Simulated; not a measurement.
# Sn2As2, a composed functional: a self-consistent calculation at fixed positions

Program: an electronic-structure code (development build), plane waves with its own PAW datasets. The cell is disordered. It was generated, and needn't be a real material.

## Input

Lengths are in Å, energies in eV and positions fractional. Keys for the starting density, mixing and convergence are left out.

```yaml
crystal:
  lattice:
    - [4.760678, 0.607109, -0.011925]
    - [-0.749684, 4.212201, 0.343719]
    - [-0.870237, 0.372014, 4.909753]
  atoms:
    - { symbol: Sn, position: [0.737042, 0.615951, 0.174169] }
    - { symbol: Sn, position: [0.825041, 0.207804, 0.748144] }
    - { symbol: As, position: [0.250731, 0.742357, 0.724689] }
    - { symbol: As, position: [0.311256, 0.081249, 0.197711] }
kpoints:
  mp_grid: { grid: [4, 4, 4], shift: [0.0, 0.0, 0.5] }
magnetization:
  spin_polarized: false
scf:
  occupations: { method: methfessel_paxton, width: 0.068 }
  lower_state_search: "off"
hamiltonian:
  pseudopotentials: { kind: paw }
  xc: { exchange: r2scan, correlation: pbe }
basis:
  ecutwfc: 500
```

## Result

- Free energy: -21802.9137 eV per cell, -5450.7284 eV per atom (its zero depends on the PAW datasets)
- Energy extrapolated to zero smearing: -21802.9141 eV per cell
- Valence electrons: 58
- k-points at the start of the run: 32
- Spin: not polarised

Electrons near each atom are the smooth valence density's integral over a sphere (radii in Å: Sn 1.40, As 1.40). The spheres may overlap, only waves up to 11 Å⁻¹ are summed, and the values aren't ionic charges.

| Atom | Electrons |
|---|---|
| Sn 1 | 12.11 |
| Sn 2 | 12.11 |
| As 3 | 13.84 |
| As 4 | 13.84 |

Long-wave Fourier components of the smooth valence density, as the integral over the cell of the density times exp(-iG·r), in electrons:

| h k l | d, Å | Re | Im |
|---|---|---|---|
| 0 0 1 | 4.854 | 6.98 | 1.74 |
| 1 0 0 | 4.732 | -0.70 | -3.58 |
| 0 1 0 | 4.220 | 4.92 | 3.05 |
| 1 0 -1 | 3.696 | -2.95 | -6.29 |
| 0 1 1 | 3.506 | -1.70 | -1.74 |
| 1 -1 0 | 3.181 | -9.23 | -9.93 |
| 1 0 1 | 3.147 | -0.51 | 10.4 |
| 1 1 0 | 3.119 | 5.39 | -14.4 |
| 1 -1 -1 | 3.013 | 25.2 | 16.4 |
| 0 1 -1 | 2.938 | 2.10 | 0.69 |
| 1 1 1 | 2.655 | -15.3 | 22.2 |
| 1 1 -1 | 2.594 | 3.55 | -30.7 |
| 0 0 2 | 2.427 | -25.3 | -13.4 |
| 1 -1 1 | 2.408 | -12.9 | -23.3 |

This state isn't known to be the ground state.
